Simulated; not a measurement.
# Rh6Mo2, a composed functional: a self-consistent calculation at fixed positions

Program: an electronic-structure code (development build), plane waves with its own PAW datasets. The cell is a known structure type with other elements put in, at an estimated volume. It was generated, and needn't be a real material.

## Input

Lengths are in Å, energies in eV and positions fractional. Keys for the starting density, mixing and convergence are left out.

```yaml
crystal:
  lattice:
    - [2.66278, 4.612069, 0.0]
    - [-2.66278, 4.612069, 0.0]
    - [0.0, 0.0, 4.255983]
  atoms:
    - { symbol: Rh, position: [0.833, 0.833, 0.25] }
    - { symbol: Rh, position: [0.167, 0.666, 0.75] }
    - { symbol: Rh, position: [0.334, 0.833, 0.25] }
    - { symbol: Rh, position: [0.167, 0.167, 0.75] }
    - { symbol: Rh, position: [0.833, 0.334, 0.25] }
    - { symbol: Rh, position: [0.666, 0.167, 0.75] }
    - { symbol: Mo, position: [0.3333, 0.3334, 0.25] }
    - { symbol: Mo, position: [0.6666, 0.6667, 0.75] }
kpoints:
  mp_grid: { grid: [4, 4, 4], shift: [0.0, 0.0, 0.5] }
magnetization:
  spin_polarized: false
scf:
  occupations: { method: cold, width: 0.2097 }
  lower_state_search: "off"
hamiltonian:
  pseudopotentials: { kind: paw }
  xc:
    exchange: { pbe: { weight: 1.0, kappa: 0.856, mu: 0.2274 } }
    correlation: lyp
basis:
  ecutwfc: 420
```

## Result

- Free energy: -48359.6540 eV per cell, -6044.9567 eV per atom (its zero depends on the PAW datasets)
- Energy extrapolated to zero smearing: -48359.6570 eV per cell
- Valence electrons: 130
- k-points at the start of the run: 14
- Spin: not polarised

Electrons near each atom are the smooth valence density's integral over a sphere (radii in Å: Rh 1.40, Mo 1.40). The spheres may overlap, only waves up to 11 Å⁻¹ are summed, and the values aren't ionic charges.

| Atom | Electrons |
|---|---|
| Rh 1 | 16.78 |
| Rh 2 | 16.78 |
| Rh 3 | 16.78 |
| Rh 4 | 16.78 |
| Rh 5 | 16.78 |
| Rh 6 | 16.78 |
| Mo 7 | 13.03 |
| Mo 8 | 13.03 |

Long-wave Fourier components of the smooth valence density, as its integral over the cell times exp(-iG·r), in electrons:

| h k l | d, Å | Re | Im |
|---|---|---|---|
| 0 1 0 | 4.612 | 2.94 | 0.00 |
| 1 0 0 | 4.612 | 2.94 | 0.00 |
| 1 1 0 | 4.612 | 2.95 | 0.00 |
| 0 1 1 | 3.128 | 5.39 | 0.00 |
| 0 1 -1 | 3.128 | -5.39 | 0.00 |
| 1 0 1 | 3.128 | 5.39 | 0.00 |
| 1 0 -1 | 3.128 | -5.39 | 0.00 |
| 1 1 1 | 3.128 | -5.38 | 0.00 |
| 1 1 -1 | 3.128 | 5.38 | 0.00 |
| 1 -1 0 | 2.663 | -5.71 | 0.01 |
| 1 2 0 | 2.663 | -5.71 | 0.00 |
| 2 1 0 | 2.663 | -5.71 | 0.00 |
| 0 2 0 | 2.306 | -29.9 | 0.00 |
| 2 0 0 | 2.306 | -29.9 | 0.00 |

This state isn't known to be the ground state.
